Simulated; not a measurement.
# Ba4O8Zn4, a composed functional: a self-consistent calculation at fixed positions

Program: an electronic-structure code (development build), plane waves with its own PAW datasets. The cell is a known structure type with other elements put in, at an estimated volume. It was generated, and needn't be a real material.

## Input

Lengths are in Å, energies in eV and positions fractional. Keys for the starting density, mixing and convergence are left out.

```yaml
crystal:
  lattice:
    - [3.494042, 0.0, 0.0]
    - [0.0, 5.88832, 0.0]
    - [0.0, 0.0, 11.408143]
  atoms:
    - { symbol: Ba, position: [0.25, 0.1046, 0.1424] }
    - { symbol: Ba, position: [0.75, 0.3954, 0.6424] }
    - { symbol: Ba, position: [0.75, 0.8954, 0.8576] }
    - { symbol: Ba, position: [0.25, 0.6046, 0.3576] }
    - { symbol: O, position: [0.25, 0.236, 0.47] }
    - { symbol: O, position: [0.75, 0.264, 0.97] }
    - { symbol: O, position: [0.75, 0.764, 0.53] }
    - { symbol: O, position: [0.25, 0.736, 0.03] }
    - { symbol: O, position: [0.25, 0.651, 0.748] }
    - { symbol: O, position: [0.75, 0.849, 0.248] }
    - { symbol: O, position: [0.75, 0.349, 0.252] }
    - { symbol: O, position: [0.25, 0.151, 0.752] }
    - { symbol: Zn, position: [0.25, 0.9041, 0.6074] }
    - { symbol: Zn, position: [0.75, 0.5959, 0.1074] }
    - { symbol: Zn, position: [0.75, 0.0959, 0.3926] }
    - { symbol: Zn, position: [0.25, 0.4041, 0.8926] }
kpoints:
  mp_grid: { grid: [5, 3, 2], shift: [0.5, 0.5, 0.5] }
magnetization:
  spin_polarized: false
scf:
  occupations: { method: cold, width: 0.0356 }
  lower_state_search: "off"
hamiltonian:
  pseudopotentials: { kind: paw }
  xc: { exchange: { slater: 0.31, b88: 0.69 }, correlation: pbe }
basis:
  ecutwfc: 420
```

## Result

- Free energy: -41250.1740 eV per cell, -2578.1359 eV per atom (its zero depends on the PAW datasets)
- Energy extrapolated to zero smearing: -41250.1740 eV per cell
- Valence electrons: 136
- k-points at the start of the run: 6
- Spin: not polarised

Electrons near each atom are the smooth valence density's integral over a sphere (radii in Å: Ba 1.40, O 0.95, Zn 1.40). The spheres may overlap, only waves up to 11 Å⁻¹ are summed, and the values aren't ionic charges.

| Atom | Electrons |
|---|---|
| Ba 1 | 7.52 |
| Ba 2 | 7.52 |
| Ba 3 | 7.52 |
| Ba 4 | 7.52 |
| O 5 | 5.58 |
| O 6 | 5.58 |
| O 7 | 5.58 |
| O 8 | 5.58 |
| O 9 | 5.63 |
| O 10 | 5.63 |
| O 11 | 5.63 |
| O 12 | 5.63 |
| Zn 13 | 11.22 |
| Zn 14 | 11.22 |
| Zn 15 | 11.22 |
| Zn 16 | 11.22 |

Long-wave Fourier components of the smooth valence density, as the integral over the cell of the density times exp(-iG·r), in electrons:

| h k l | d, Å | Re | Im |
|---|---|---|---|
| 0 0 2 | 5.704 | 1.27 | 0.00 |
| 0 1 1 | 5.232 | -15.0 | 0.00 |
| 0 1 -1 | 5.232 | -15.0 | 0.00 |
| 0 1 2 | 4.097 | 16.3 | 0.00 |
| 0 1 -2 | 4.097 | -16.3 | 0.00 |
| 1 0 1 | 3.341 | 24.9 | 0.00 |
| 1 0 -1 | 3.341 | -24.9 | 0.00 |
| 0 1 3 | 3.195 | -0.53 | 0.00 |
| 0 1 -3 | 3.195 | -0.53 | 0.00 |
| 0 2 0 | 2.944 | -8.18 | 0.00 |
| 1 1 1 | 2.906 | -2.43 | 0.00 |
| 1 1 -1 | 2.906 | -2.43 | 0.00 |
| 1 -1 1 | 2.906 | 2.43 | 0.00 |
| 1 -1 -1 | 2.906 | 2.43 | 0.00 |

This state isn't known to be the ground state.
